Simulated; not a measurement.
# Ge2Zr2Se2, Hartree-Fock: a self-consistent calculation at fixed positions

Program: an electronic-structure code (development build), plane waves with its own PAW datasets. The cell is a known structure type with other elements put in, at an estimated volume. It was generated, and needn't be a real material.

## Input

Lengths are in Å, energies in eV and positions fractional. Keys for the starting density, mixing and convergence are left out.

```yaml
crystal:
  lattice:
    - [3.66613, 0.0, 0.0]
    - [0.0, 3.66613, 0.0]
    - [0.0, 0.0, 8.124387]
  atoms:
    - { symbol: Ge, position: [0.0, 0.0, 0.0] }
    - { symbol: Ge, position: [0.5, 0.5, 0.0] }
    - { symbol: Zr, position: [0.0, 0.5, 0.277] }
    - { symbol: Zr, position: [0.5, 0.0, 0.723] }
    - { symbol: Se, position: [0.0, 0.5, 0.622] }
    - { symbol: Se, position: [0.5, 0.0, 0.378] }
kpoints:
  mp_grid: { grid: [3, 3, 1], shift: [0, 0, 0] }
magnetization:
  spin_polarized: false
scf:
  occupations: { method: fermi_dirac, width: 0.0255 }
hamiltonian:
  pseudopotentials: { kind: paw }
  xc: hf
basis:
  ecutwfc: 420
```

## Result

The hybrid ran on the mesh above. Its free energy and density were then corrected to a 5×5×3 mesh, by adding the change that a PBE run showed between the two meshes.

- Free energy: -27651.0703 eV per cell, -4608.5117 eV per atom (its zero depends on the PAW datasets)
- Valence electrons: 84
- k-points at the start of the run: 3
- Spin: not polarised

Electrons near each atom are the smooth valence density's integral over a sphere (radii in Å: Ge 1.40, Zr 1.40, Se 1.40). The spheres may overlap, only waves up to 11 Å⁻¹ are summed, and the values aren't ionic charges.

| Atom | Electrons |
|---|---|
| Ge 1 | 13.25 |
| Ge 2 | 13.25 |
| Zr 3 | 9.80 |
| Zr 4 | 9.80 |
| Se 5 | 15.44 |
| Se 6 | 15.44 |

Long-wave Fourier components of the smooth valence density, as its integral over the cell times exp(-iG·r), in electrons:

| h k l | d, Å | Re | Im |
|---|---|---|---|
| 0 0 1 | 8.124 | 1.11 | 0.00 |
| 0 0 2 | 4.062 | 8.78 | 0.00 |
| 0 1 1 | 3.342 | 0.00 | -3.43 |
| 0 1 -1 | 3.342 | 0.00 | 3.43 |
| 1 0 1 | 3.342 | 0.00 | 3.43 |
| 1 0 -1 | 3.342 | 0.00 | -3.43 |
| 0 1 2 | 2.722 | 0.00 | 17.1 |
| 0 1 -2 | 2.722 | 0.00 | -17.1 |
| 1 0 2 | 2.722 | 0.00 | -17.1 |
| 1 0 -2 | 2.722 | 0.00 | 17.1 |
| 0 0 3 | 2.708 | 36.3 | 0.00 |
| 1 1 0 | 2.592 | -11.4 | 0.00 |
| 1 -1 0 | 2.592 | -11.4 | 0.00 |
| 1 1 1 | 2.470 | 32.4 | 0.00 |

This state isn't known to be the ground state.
